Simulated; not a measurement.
# YCs3F6, a composed functional: a self-consistent calculation at fixed positions

Program: an electronic-structure code (development build), plane waves with its own PAW datasets. The cell is a slab in vacuum. It was generated, and needn't be a real material.

## Input

Lengths are in Å, energies in eV and positions fractional. Keys for the starting density, mixing and convergence are left out.

```yaml
crystal:
  lattice:
    - [6.952156, 0.0, 0.0]
    - [3.293963, 6.006894, 0.0]
    - [0.0, 0.0, 21.38366852]
  atoms:
    - { symbol: "Y", position: [0.687335, 0.658632, 0.60250039] }
    - { symbol: Cs, position: [0.347281, 0.376055, 0.48020077] }
    - { symbol: F, position: [0.965884, 0.662042, 0.59697585] }
    - { symbol: F, position: [0.950198, 0.225658, 0.41401038] }
    - { symbol: F, position: [0.409068, 0.670672, 0.58741074] }
    - { symbol: F, position: [0.769021, 0.500055, 0.52587894] }
    - { symbol: F, position: [0.186994, 0.76875, 0.39749962] }
    - { symbol: F, position: [0.58663, 0.951574, 0.54538487] }
    - { symbol: Cs, position: [0.071832, 0.996704, 0.52924841] }
    - { symbol: Cs, position: [0.68532, 0.715846, 0.40543341] }
kpoints:
  mp_grid: { grid: [3, 3, 1], shift: [0.5, 0.0, 0.0] }
magnetization:
  spin_polarized: false
scf:
  occupations: { method: gaussian, width: 0.0362 }
  lower_state_search: "off"
hamiltonian:
  pseudopotentials: { kind: paw }
  xc: { exchange: { pbe: 0.67, b88: 0.33 }, correlation: pbe }
efield:
  axis: 3
  dipole_correction: true
basis:
  ecutwfc: 420
```

## Result

- Free energy: -25751.5792 eV per cell, -2575.1579 eV per atom (its zero depends on the PAW datasets)
- Energy extrapolated to zero smearing: -25751.5784 eV per cell
- Valence electrons: 80
- k-points at the start of the run: 5
- Spin: not polarised

Electrons near each atom are the smooth valence density's integral over a sphere (radii in Å: Y 1.40, Cs 1.40, F 0.96). The spheres may overlap, only waves up to 11 Å⁻¹ are summed, and the values aren't ionic charges.

| Atom | Electrons |
|---|---|
| Y 1 | 9.76 |
| Cs 2 | 6.69 |
| F 3 | 6.75 |
| F 4 | 6.62 |
| F 5 | 6.79 |
| F 6 | 6.77 |
| F 7 | 6.61 |
| F 8 | 6.69 |
| Cs 9 | 6.71 |
| Cs 10 | 6.68 |

Long-wave Fourier components of the smooth valence density, as the integral over the cell of the density times exp(-iG·r), in electrons:

| h k l | d, Å | Re | Im |
|---|---|---|---|
| 0 0 1 | 21.384 | -70.1 | 4.77 |
| 0 0 2 | 10.692 | 44.6 | -8.70 |
| 0 0 3 | 7.128 | -13.5 | 11.2 |
| 1 0 0 | 6.096 | 1.67 | 9.18 |
| 0 1 0 | 6.007 | -9.24 | 22.9 |
| 1 1 0 | 5.938 | -1.48 | -14.7 |
| 1 0 1 | 5.862 | -6.17 | -12.5 |
| 1 0 -1 | 5.862 | 4.12 | -3.08 |
| 0 1 1 | 5.783 | -0.23 | -22.1 |
| 0 1 -1 | 5.783 | 15.2 | -13.6 |
| 1 1 1 | 5.721 | 1.95 | 6.51 |
| 1 1 -1 | 5.721 | 0.64 | 18.4 |
| 0 0 4 | 5.346 | -11.9 | -12.1 |
| 1 0 2 | 5.296 | 7.77 | 12.2 |

This state isn't known to be the ground state.
